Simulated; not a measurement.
# CsN, PBE: a self-consistent calculation at fixed positions

Program: an electronic-structure code (development build), plane waves with its own PAW datasets. The system is an isolated atom, molecule or cluster in a periodic box.

## Input

Lengths are in Å, energies in eV and positions fractional. Keys for the starting density, mixing and convergence are left out.

```yaml
crystal:
  lattice:
    - [10.538279, 0.0, 0.0]
    - [0.0, 13.637462, 0.0]
    - [0.0, 0.0, 14.116911]
  atoms:
    - { symbol: Cs, position: [0.516782131, 0.639216174, 0.352001881], spin: 1.0 }
    - { symbol: "N", position: [0.483217869, 0.360783826, 0.647998119], spin: -1.0 }
kpoints:
  mp_grid: { grid: [1, 1, 1], shift: [0.0, 0.0, 0.0] }
magnetization:
  spin_polarized: true
scf:
  occupations: { method: gaussian, width: 0.063 }
hamiltonian:
  pseudopotentials: { kind: paw }
  xc: pbe
basis:
  ecutwfc: 420
```

## Result

- Free energy: -6049.2245 eV per cell, -3024.6123 eV per atom (its zero depends on the PAW datasets)
- Energy extrapolated to zero smearing: -6049.2233 eV per cell
- Valence electrons: 14
- k-points at the start of the run: 1
- Spin: collinear
- Total spin moment of the cell: about -2.0 μB

Electrons near each atom are the smooth valence density's integral over a sphere (radii in Å: Cs 1.40, N 1.02). The spheres may overlap, only waves up to 11 Å⁻¹ are summed, and the values aren't ionic charges. The spin moments are the program's own, from other spheres that don't overlap.

| Atom | Electrons | Spin moment, μB |
|---|---|---|
| Cs 1 | 6.65 | 0.27 |
| N 2 | 4.12 | -2.64 |

Long-wave Fourier components of the smooth valence density, as its integral over the cell times exp(-iG·r), in electrons:

| h k l | d, Å | Re | Im |
|---|---|---|---|
| 0 0 1 | 14.117 | -7.98 | -2.39 |
| 0 1 0 | 13.637 | -8.53 | 2.27 |
| 1 0 0 | 10.538 | -12.8 | 0.28 |
| 0 1 1 | 9.808 | 12.7 | 0.15 |
| 0 1 -1 | 9.808 | -2.94 | -2.55 |
| 1 0 1 | 8.445 | 8.37 | 1.76 |
| 1 0 -1 | 8.445 | 6.29 | -2.06 |
| 1 1 0 | 8.339 | 6.85 | -1.98 |
| 1 -1 0 | 8.339 | 8.83 | 1.66 |
| 1 1 1 | 7.180 | -11.8 | 0.11 |
| 1 1 -1 | 7.180 | 3.91 | 2.00 |
| 1 -1 1 | 7.180 | 1.50 | -2.11 |
| 1 -1 -1 | 7.180 | -11.7 | 0.34 |
| 0 0 2 | 7.059 | -3.34 | 2.04 |

This state isn't known to be the ground state.
